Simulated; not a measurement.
# Ag4Si4Pb2, a composed functional: a self-consistent calculation at fixed positions

Program: an electronic-structure code (development build), plane waves with its own PAW datasets. The cell is a known structure type with other elements put in, then strained and with its atoms displaced. It was generated, and needn't be a real material.

## Input

Lengths are in Å, energies in eV and positions fractional. Keys for the starting density, mixing and convergence are left out.

```yaml
crystal:
  lattice:
    - [3.108078, 4.595381, 3.550948]
    - [6.536232, 0.043704, 0.065773]
    - [-3.045453, 4.559996, -3.557991]
  atoms:
    - { symbol: Ag, position: [0.993675, 0.514622, 0.4986] }
    - { symbol: Ag, position: [0.021977, 0.008608, 0.522033] }
    - { symbol: Si, position: [0.598336, 0.892768, 0.758263] }
    - { symbol: Si, position: [0.222274, 0.675621, 0.143862] }
    - { symbol: Si, position: [0.371291, 0.132337, 0.235793] }
    - { symbol: Si, position: [0.750344, 0.367348, 0.88241] }
    - { symbol: Pb, position: [0.383115, 0.754383, 0.830211] }
    - { symbol: Pb, position: [0.61033, 0.276683, 0.142676] }
    - { symbol: Ag, position: [0.517866, 0.973846, 0.443339] }
    - { symbol: Ag, position: [0.996989, 0.484241, 0.008635] }
kpoints:
  mp_grid: { grid: [3, 4, 3], shift: [0.0, 0.5, 0.5] }
magnetization:
  spin_polarized: false
scf:
  occupations: { method: fermi_dirac, width: 0.0213 }
  lower_state_search: "off"
hamiltonian:
  pseudopotentials: { kind: paw }
  xc: { exchange: r2scan, correlation: pbesol }
basis:
  ecutwfc: 500
```

## Result

- Free energy: -56873.5984 eV per cell, -5687.3598 eV per atom (its zero depends on the PAW datasets)
- Energy extrapolated to zero smearing: -56873.5949 eV per cell
- Valence electrons: 120
- k-points at the start of the run: 18
- Spin: not polarised

Electrons near each atom are the smooth valence density's integral over a sphere (radii in Å: Ag 1.40, Si 1.40, Pb 1.40). The spheres may overlap, only waves up to 11 Å⁻¹ are summed, and the values aren't ionic charges.

| Atom | Electrons |
|---|---|
| Ag 1 | 18.15 |
| Ag 2 | 18.30 |
| Si 3 | 3.90 |
| Si 4 | 3.62 |
| Si 5 | 4.16 |
| Si 6 | 3.98 |
| Pb 7 | 12.43 |
| Pb 8 | 12.41 |
| Ag 9 | 18.42 |
| Ag 10 | 18.39 |

Long-wave Fourier components of the smooth valence density, as its integral over the cell times exp(-iG·r), in electrons:

| h k l | d, Å | Re | Im |
|---|---|---|---|
| 0 0 1 | 5.589 | -15.5 | -3.78 |
| 1 0 0 | 5.579 | 12.5 | -0.16 |
| 1 1 0 | 5.350 | -18.7 | -6.56 |
| 0 1 -1 | 5.283 | -16.5 | -5.68 |
| 0 1 0 | 4.899 | -0.77 | 1.89 |
| 1 1 -1 | 4.687 | -4.79 | -6.89 |
| 1 0 1 | 4.577 | -3.65 | 6.69 |
| 1 0 -1 | 3.523 | -13.9 | -4.00 |
| 1 1 1 | 3.364 | 18.7 | 8.12 |
| 1 -1 1 | 3.326 | -19.3 | 3.82 |
| 2 1 0 | 3.289 | -12.9 | -5.61 |
| 1 2 -1 | 3.265 | 10.8 | 1.40 |
| 0 1 -2 | 3.261 | 9.19 | -9.26 |
| 0 1 1 | 2.994 | -37.4 | -5.34 |

This state isn't known to be the ground state.
